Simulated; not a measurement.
# FeO2H, HSE06: a self-consistent calculation at fixed positions

Program: an electronic-structure code (development build), plane waves with its own PAW datasets. The cell is a known structure type with other elements put in, at an estimated volume. It was generated, and needn't be a real material.

## Input

Lengths are in Å, energies in eV and positions fractional. Keys for the starting density, mixing and convergence are left out.

```yaml
crystal:
  lattice:
    - [2.913762, 0.0, 0.0]
    - [-1.456881, 2.523396, 0.0]
    - [-1.456881, 0.841132, 4.54454]
  atoms:
    - { symbol: Fe, position: [0.0, 0.0, 0.0], spin: 4.0 }
    - { symbol: O, position: [0.4051, 0.5949, 0.2153], spin: 0.0 }
    - { symbol: O, position: [0.5949, 0.4051, 0.7847], spin: 0.0 }
    - { symbol: H, position: [0.5, 0.5, 0.5], spin: 0.0 }
kpoints:
  mp_grid: { grid: [7, 7, 4], shift: [0, 0, 0] }
magnetization:
  spin_polarized: true
scf:
  occupations: { method: fermi_dirac, width: 0.1328 }
hamiltonian:
  pseudopotentials: { kind: paw }
  xc: hse06
basis:
  ecutwfc: 420
```

## Result

- Free energy: -5628.9541 eV per cell, -1407.2385 eV per atom (its zero depends on the PAW datasets)
- Energy extrapolated to zero smearing: -5628.9541 eV per cell
- Valence electrons: 29
- k-points at the start of the run: 60
- Spin: collinear
- Total spin moment of the cell: about 1.0 μB

Electrons near each atom are the smooth valence density's integral over a sphere (radii in Å: Fe 1.40, O 0.95, H 0.66). The spheres may overlap, only waves up to 11 Å⁻¹ are summed, and the values aren't ionic charges. The spin moments are the program's own, from other spheres that don't overlap.

| Atom | Electrons | Spin moment, μB |
|---|---|---|
| Fe 1 | 16.60 | 0.94 |
| O 2 | 5.80 | -0.03 |
| O 3 | 5.80 | -0.03 |
| H 4 | 0.66 | 0.01 |

Long-wave Fourier components of the smooth valence density, as the integral over the cell of the density times exp(-iG·r), in electrons:

| h k l | d, Å | Re | Im |
|---|---|---|---|
| 0 0 1 | 4.545 | 15.0 | 0.00 |
| 1 0 0 | 2.481 | 3.17 | 0.00 |
| 1 -1 -1 | 2.481 | 3.17 | 0.00 |
| 0 1 0 | 2.481 | 3.17 | 0.00 |
| 1 0 -1 | 2.366 | 12.8 | 0.00 |
| 1 -1 0 | 2.366 | 12.8 | 0.00 |
| 0 1 1 | 2.366 | 12.8 | 0.00 |
| 0 0 2 | 2.272 | 3.32 | 0.00 |
| 1 0 1 | 2.028 | 4.36 | 0.00 |
| 1 -1 -2 | 2.028 | 4.36 | 0.00 |
| 0 1 -1 | 2.028 | 4.36 | 0.00 |
| 0 1 2 | 1.852 | 12.8 | 0.00 |
| 1 0 -2 | 1.852 | 12.8 | 0.00 |
| 1 -1 1 | 1.852 | 12.8 | 0.00 |

A later search on this cell and these settings reached a state 137 meV per atom lower, so the state above isn't the ground state. A hybrid can settle in a wrong state on a partly filled d or f shell, so these values are doubtful.
